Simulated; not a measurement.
# TiSe, PBE +U: a self-consistent calculation at fixed positions

Program: an electronic-structure code (development build), plane waves with its own PAW datasets. The cell is a known structure type with other elements put in, at an estimated volume. It was generated, and needn't be a real material.

## Input

Lengths are in Å, energies in eV and positions fractional. Keys for the starting density, mixing and convergence are left out.

```yaml
crystal:
  lattice:
    - [0.0, 2.7517513, 2.7517513]
    - [2.7517513, 0.0, 2.7517513]
    - [2.7517513, 2.7517513, 0.0]
  atoms:
    - { symbol: Ti, position: [0.0, 0.0, 0.0], spin: 2.0 }
    - { symbol: Se, position: [0.5, 0.5, 0.5] }
kpoints:
  mp_grid: { grid: [6, 6, 6], shift: [0.0, 0.0, 0.0] }
magnetization:
  spin_polarized: true
scf:
  occupations: { method: fermi_dirac, width: 0.0966 }
hamiltonian:
  pseudopotentials: { kind: paw }
  xc: pbe
  hubbard:
    projectors: all-electron-ortho-atomic
    sites: [{ species: Ti, l: d, u_eff: 6.95 }]
basis:
  ecutwfc: 420
```

## Result

- Free energy: -7967.5463 eV per cell, -3983.7732 eV per atom (its zero depends on the PAW datasets)
- Energy extrapolated to zero smearing: -7967.5463 eV per cell
- Valence electrons: 28
- k-points at the start of the run: 112 (the crystal's symmetry wasn't imposed)
- Spin: collinear
- Total spin moment of the cell: about 2.0 μB

Electrons near each atom are the smooth valence density's integral over a sphere (radii in Å: Ti 1.40, Se 1.40). The spheres may overlap, only waves up to 11 Å⁻¹ are summed, and the values aren't ionic charges. The spin moments are the program's own, from other spheres that don't overlap.

| Atom | Electrons | Spin moment, μB |
|---|---|---|
| Ti 1 | 10.58 | 1.67 |
| Se 2 | 15.32 | -0.02 |

Eigenvalues of the Hubbard occupation matrices (spin up; spin down):

- Ti 1 3d: 0.03 0.12 0.12 0.99 0.99; 0.02 0.02 0.03 0.10 0.10

Long-wave Fourier components of the smooth valence density, as the integral over the cell of the density times exp(-iG·r), in electrons:

| h k l | d, Å | Re | Im |
|---|---|---|---|
| 0 0 1 | 3.177 | -3.80 | 0.00 |
| 0 1 0 | 3.177 | -3.74 | 0.00 |
| 1 0 0 | 3.177 | -3.80 | 0.00 |
| 1 1 1 | 3.177 | -3.80 | 0.00 |
| 0 1 1 | 2.752 | 17.1 | 0.00 |
| 1 0 1 | 2.752 | 17.1 | 0.00 |
| 1 1 0 | 2.752 | 17.1 | 0.00 |
| 0 1 -1 | 1.946 | 12.4 | 0.00 |
| 1 0 -1 | 1.946 | 12.2 | 0.00 |
| 1 1 2 | 1.946 | 12.2 | 0.00 |
| 1 2 1 | 1.946 | 12.4 | 0.00 |
| 1 -1 0 | 1.946 | 12.4 | 0.00 |
| 2 1 1 | 1.946 | 12.2 | 0.00 |
| 0 1 2 | 1.659 | -2.69 | 0.00 |

This state isn't known to be the ground state.
